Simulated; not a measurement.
# Ru3DySi2, revPBE: a self-consistent calculation at fixed positions

Program: an electronic-structure code (development build), plane waves with its own PAW datasets. The cell is a known structure type with other elements put in, then strained and with its atoms displaced. It was generated, and needn't be a real material.

## Input

Lengths are in Å, energies in eV and positions fractional. Keys for the starting density, mixing and convergence are left out.

```yaml
crystal:
  lattice:
    - [3.054574, 5.252975, -0.073882]
    - [-3.114423, 5.287529, -0.03092]
    - [-0.023823, -0.033552, 3.319327]
  atoms:
    - { symbol: Ru, position: [0.501613, 0.497952, 0.506112] }
    - { symbol: Ru, position: [0.501082, 0.996613, 0.495971] }
    - { symbol: Ru, position: [0.998158, 0.503281, 0.48951] }
    - { symbol: Dy, position: [0.99421, 0.007912, 0.998662] }
    - { symbol: Si, position: [0.332774, 0.330791, 0.992112] }
    - { symbol: Si, position: [0.667557, 0.66753, 0.994921] }
kpoints:
  mp_grid: { grid: [4, 4, 5], shift: [0.5, 0.0, 0.0] }
magnetization:
  spin_polarized: false
scf:
  occupations: { method: fermi_dirac }
  lower_state_search: "off"
hamiltonian:
  pseudopotentials: { kind: paw }
  xc: revpbe
basis:
  ecutwfc: 420
```

## Result

- Free energy: -29540.5716 eV per cell, -4923.4286 eV per atom (its zero depends on the PAW datasets)
- Energy extrapolated to zero smearing: -29540.1287 eV per cell
- Valence electrons: 76
- k-points at the start of the run: 40
- Spin: not polarised

Electrons near each atom are the smooth valence density's integral over a sphere (radii in Å: Ru 1.40, Dy 1.40, Si 1.40). The spheres may overlap, only waves up to 11 Å⁻¹ are summed, and the values aren't ionic charges.

| Atom | Electrons |
|---|---|
| Ru 1 | 15.24 |
| Ru 2 | 15.23 |
| Ru 3 | 15.25 |
| Dy 4 | 17.74 |
| Si 5 | 3.90 |
| Si 6 | 3.97 |

Long-wave Fourier components of the smooth valence density, as its integral over the cell times exp(-iG·r), in electrons:

| h k l | d, Å | Re | Im |
|---|---|---|---|
| 0 1 0 | 5.350 | 0.61 | -0.46 |
| 1 0 0 | 5.297 | 0.61 | 1.00 |
| 1 1 0 | 5.269 | 0.54 | -0.27 |
| 0 0 1 | 3.319 | -15.3 | -0.32 |
| 1 -1 0 | 3.084 | 5.05 | 0.83 |
| 1 2 0 | 3.068 | 5.04 | -1.59 |
| 2 1 0 | 3.038 | 4.99 | 0.42 |
| 1 0 -1 | 2.841 | 20.4 | 0.86 |
| 1 1 -1 | 2.834 | 20.4 | -1.40 |
| 0 1 1 | 2.823 | 20.4 | -0.79 |
| 0 1 -1 | 2.817 | 20.2 | -0.94 |
| 1 0 1 | 2.784 | 20.2 | -0.48 |
| 1 1 1 | 2.783 | 20.1 | 1.10 |
| 0 2 0 | 2.675 | 36.5 | -0.92 |

This state isn't known to be the ground state.
